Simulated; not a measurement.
# Br4Cd2, a composed functional: a self-consistent calculation at fixed positions

Program: an electronic-structure code (development build), plane waves with its own PAW datasets. The cell is a slab in vacuum. It was generated, and needn't be a real material.

## Input

Lengths are in Å, energies in eV and positions fractional. Keys for the starting density, mixing and convergence are left out.

```yaml
crystal:
  lattice:
    - [12.42557, 0.0, 0.0]
    - [-0.040823, -6.802875, 0.0]
    - [0.0, 0.0, 17.31441144]
  atoms:
    - { symbol: Br, position: [0.002504, 0.576724, 0.50907947] }
    - { symbol: Br, position: [0.534571, 0.902926, 0.49299159] }
    - { symbol: Cd, position: [0.401757, 0.58006, 0.49092053] }
    - { symbol: Cd, position: [0.87767, 0.890443, 0.50897275] }
    - { symbol: Br, position: [0.288415, 0.276694, 0.49532024] }
    - { symbol: Br, position: [0.782331, 0.279476, 0.49823707] }
kpoints:
  mp_grid: { grid: [2, 3, 1], shift: [0.5, 0.0, 0.0] }
magnetization:
  spin_polarized: false
scf:
  occupations: { method: fermi_dirac }
  lower_state_search: "off"
hamiltonian:
  pseudopotentials: { kind: paw }
  xc: { exchange: r2scan, correlation: pbe }
efield:
  axis: 3
  dipole_correction: true
basis:
  ecutwfc: 500
```

## Result

- Free energy: -27707.3001 eV per cell, -4617.8833 eV per atom (its zero depends on the PAW datasets)
- Energy extrapolated to zero smearing: -27707.3000 eV per cell
- Valence electrons: 68
- k-points at the start of the run: 3
- Spin: not polarised

Electrons near each atom are the smooth valence density's integral over a sphere (radii in Å: Br 1.40, Cd 1.40). The spheres may overlap, only waves up to 11 Å⁻¹ are summed, and the values aren't ionic charges.

| Atom | Electrons |
|---|---|
| Br 1 | 6.01 |
| Br 2 | 6.00 |
| Cd 3 | 18.48 |
| Cd 4 | 18.37 |
| Br 5 | 6.07 |
| Br 6 | 5.98 |

Long-wave Fourier components of the smooth valence density, as its integral over the cell times exp(-iG·r), in electrons:

| h k l | d, Å | Re | Im |
|---|---|---|---|
| 0 0 1 | 17.314 | -66.6 | -0.21 |
| 1 0 0 | 12.425 | -1.97 | 3.68 |
| 1 0 1 | 10.095 | 0.55 | -1.28 |
| 1 0 -1 | 10.095 | 3.33 | -5.93 |
| 0 0 2 | 8.657 | 62.6 | 0.38 |
| 1 0 2 | 7.103 | 0.81 | -1.02 |
| 1 0 -2 | 7.103 | -4.55 | 7.80 |
| 0 1 0 | 6.803 | -4.42 | 14.3 |
| 0 1 1 | 6.332 | 3.92 | -13.0 |
| 0 1 -1 | 6.332 | 4.71 | -15.4 |
| 2 0 0 | 6.213 | 7.06 | 36.6 |
| 1 -1 0 | 5.982 | 15.7 | 18.5 |
| 1 1 0 | 5.952 | 8.94 | 20.1 |
| 2 0 1 | 5.848 | -6.99 | -36.1 |

This state isn't known to be the ground state.
